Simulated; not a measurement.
# Se4I4As4, r2SCAN with spin-orbit coupling: a self-consistent calculation at fixed positions

Program: an electronic-structure code (development build), plane waves with its own PAW datasets. The cell is strained, with displaced atoms. It was generated, and needn't be a real material.

## Input

Lengths are in Å, energies in eV and positions fractional. Keys for the starting density, mixing and convergence are left out.

```yaml
crystal:
  lattice:
    - [8.580048, -0.012134, -0.004232]
    - [-0.005751, 4.066529, 0.007231]
    - [-0.645081, 0.01774, 9.475736]
  atoms:
    - { symbol: Se, position: [0.091684, 0.008335, 0.189624] }
    - { symbol: Se, position: [0.403327, 0.577764, 0.342191] }
    - { symbol: Se, position: [0.906592, 0.97317, 0.822456] }
    - { symbol: Se, position: [0.596186, 0.478335, 0.677776] }
    - { symbol: I, position: [0.278998, 0.50153, 0.913916] }
    - { symbol: I, position: [0.235892, 0.99824, 0.58219] }
    - { symbol: I, position: [0.723813, 0.516994, 0.096997] }
    - { symbol: I, position: [0.777595, 0.007324, 0.414106] }
    - { symbol: As, position: [0.352159, 0.136616, 0.139382] }
    - { symbol: As, position: [0.152516, 0.665295, 0.357172] }
    - { symbol: As, position: [0.644392, 0.901367, 0.862787] }
    - { symbol: As, position: [0.848096, 0.333759, 0.632989] }
kpoints:
  mp_grid: { grid: [2, 5, 2], shift: [0.0, 0.0, 0.5] }
magnetization:
  noncollinear: true
  spin_orbit: true
scf:
  occupations: { method: fermi_dirac }
hamiltonian:
  pseudopotentials: { kind: paw_fr }
  xc: r2scan
basis:
  ecutwfc: 500
```

## Result

- Free energy: -71410.1227 eV per cell, -5950.8436 eV per atom (its zero depends on the PAW datasets)
- Energy extrapolated to zero smearing: -71410.1225 eV per cell
- Valence electrons: 192
- k-points at the start of the run: 10
- Spin: spinor wavefunctions, with every site's spin moment under 0.01 μB

Electrons near each atom are the smooth valence density's integral over a sphere (radii in Å: Se 1.40, I 1.40, As 1.40). The spheres may overlap, only waves up to 11 Å⁻¹ are summed, and the values aren't ionic charges.

| Atom | Electrons |
|---|---|
| Se 1 | 15.27 |
| Se 2 | 15.12 |
| Se 3 | 15.13 |
| Se 4 | 15.08 |
| I 5 | 15.09 |
| I 6 | 15.13 |
| I 7 | 15.08 |
| I 8 | 15.13 |
| As 9 | 13.86 |
| As 10 | 14.45 |
| As 11 | 13.92 |
| As 12 | 14.14 |

Long-wave Fourier components of the smooth valence density, as its integral over the cell times exp(-iG·r), in electrons:

| h k l | d, Å | Re | Im |
|---|---|---|---|
| 0 0 1 | 9.475 | -3.54 | -1.45 |
| 1 0 0 | 8.560 | -1.75 | -0.26 |
| 1 0 -1 | 6.580 | 24.4 | 3.12 |
| 1 0 1 | 6.146 | -37.4 | -1.32 |
| 0 0 2 | 4.738 | -15.4 | 2.44 |
| 2 0 0 | 4.280 | -43.4 | 2.57 |
| 1 0 -2 | 4.271 | -7.20 | -1.74 |
| 0 1 0 | 4.066 | 6.63 | 4.63 |
| 1 0 2 | 4.030 | -0.13 | -1.28 |
| 2 0 -1 | 4.005 | 3.43 | -3.66 |
| 2 0 1 | 3.804 | 0.23 | -1.07 |
| 0 1 1 | 3.742 | 6.26 | -1.40 |
| 0 1 -1 | 3.732 | -8.74 | -0.59 |
| 1 -1 0 | 3.677 | 23.2 | 2.01 |

This state isn't known to be the ground state.
